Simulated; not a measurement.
# Cr2Br2O2, r2SCAN: a self-consistent calculation at fixed positions

Program: an electronic-structure code (development build), plane waves with its own PAW datasets. The cell is a crystal's, with a point defect. It was generated, and needn't be a real material. It carries a charge of -1 e.

## Input

Lengths are in Å, energies in eV and positions fractional. Keys for the starting density, mixing and convergence are left out.

```yaml
crystal:
  lattice:
    - [3.77264, -0.041818, -0.025467]
    - [-0.034987, 3.155709, 0.001531]
    - [-0.055115, 0.00396, 8.255979]
  atoms:
    - { symbol: Cr, position: [0.238145, 0.267068, 0.099029] }
    - { symbol: Br, position: [0.761993, 0.73191, 0.884857] }
    - { symbol: O, position: [0.23635, 0.778266, 0.963229] }
    - { symbol: O, position: [0.746209, 0.285614, 0.022451] }
    - { symbol: Br, position: [0.280758, 0.829721, 0.319518] }
    - { symbol: Cr, position: [0.762748, 0.356724, 0.69157] }
kpoints:
  mp_grid: { grid: [5, 6, 2], shift: [0.5, 0.5, 0.5] }
magnetization:
  spin_polarized: false
scf:
  occupations: { method: fermi_dirac }
  lower_state_search: "off"
hamiltonian:
  pseudopotentials: { kind: paw }
  xc: r2scan
total_charge: -1
basis:
  ecutwfc: 500
```

## Result

- Free energy: -13467.5134 eV per cell, -2244.5856 eV per atom (its zero depends on the PAW datasets)
- Energy extrapolated to zero smearing: -13467.3607 eV per cell
- Valence electrons: 55
- k-points at the start of the run: 30
- Spin: not polarised

Electrons near each atom are the smooth valence density's integral over a sphere (radii in Å: Cr 1.40, Br 1.40, O 0.95). The spheres may overlap, only waves up to 11 Å⁻¹ are summed, and the values aren't ionic charges.

| Atom | Electrons |
|---|---|
| Cr 1 | 14.34 |
| Br 2 | 7.67 |
| O 3 | 5.88 |
| O 4 | 5.91 |
| Br 5 | 6.36 |
| Cr 6 | 13.72 |

Long-wave Fourier components of the smooth valence density, as the integral over the cell of the density times exp(-iG·r), in electrons:

| h k l | d, Å | Re | Im |
|---|---|---|---|
| 0 0 1 | 8.255 | 19.2 | 3.63 |
| 0 0 2 | 4.128 | 2.22 | -9.54 |
| 1 0 0 | 3.772 | 1.46 | -0.10 |
| 1 0 -1 | 3.448 | 20.2 | -8.91 |
| 1 0 1 | 3.413 | -17.9 | -6.49 |
| 0 1 0 | 3.155 | -6.10 | -11.4 |
| 0 1 1 | 2.948 | 0.52 | -10.2 |
| 0 1 -1 | 2.946 | 0.01 | 1.84 |
| 1 0 -2 | 2.803 | 0.23 | -6.45 |
| 1 0 2 | 2.766 | 0.21 | -8.67 |
| 0 0 3 | 2.752 | 13.3 | -9.33 |
| 0 1 2 | 2.508 | -15.0 | 6.33 |
| 0 1 -2 | 2.506 | 20.7 | -4.17 |
| 1 -1 0 | 2.447 | -6.12 | -5.88 |

This state isn't known to be the ground state. Spin polarisation was switched off, and a magnetic state may lie much lower.
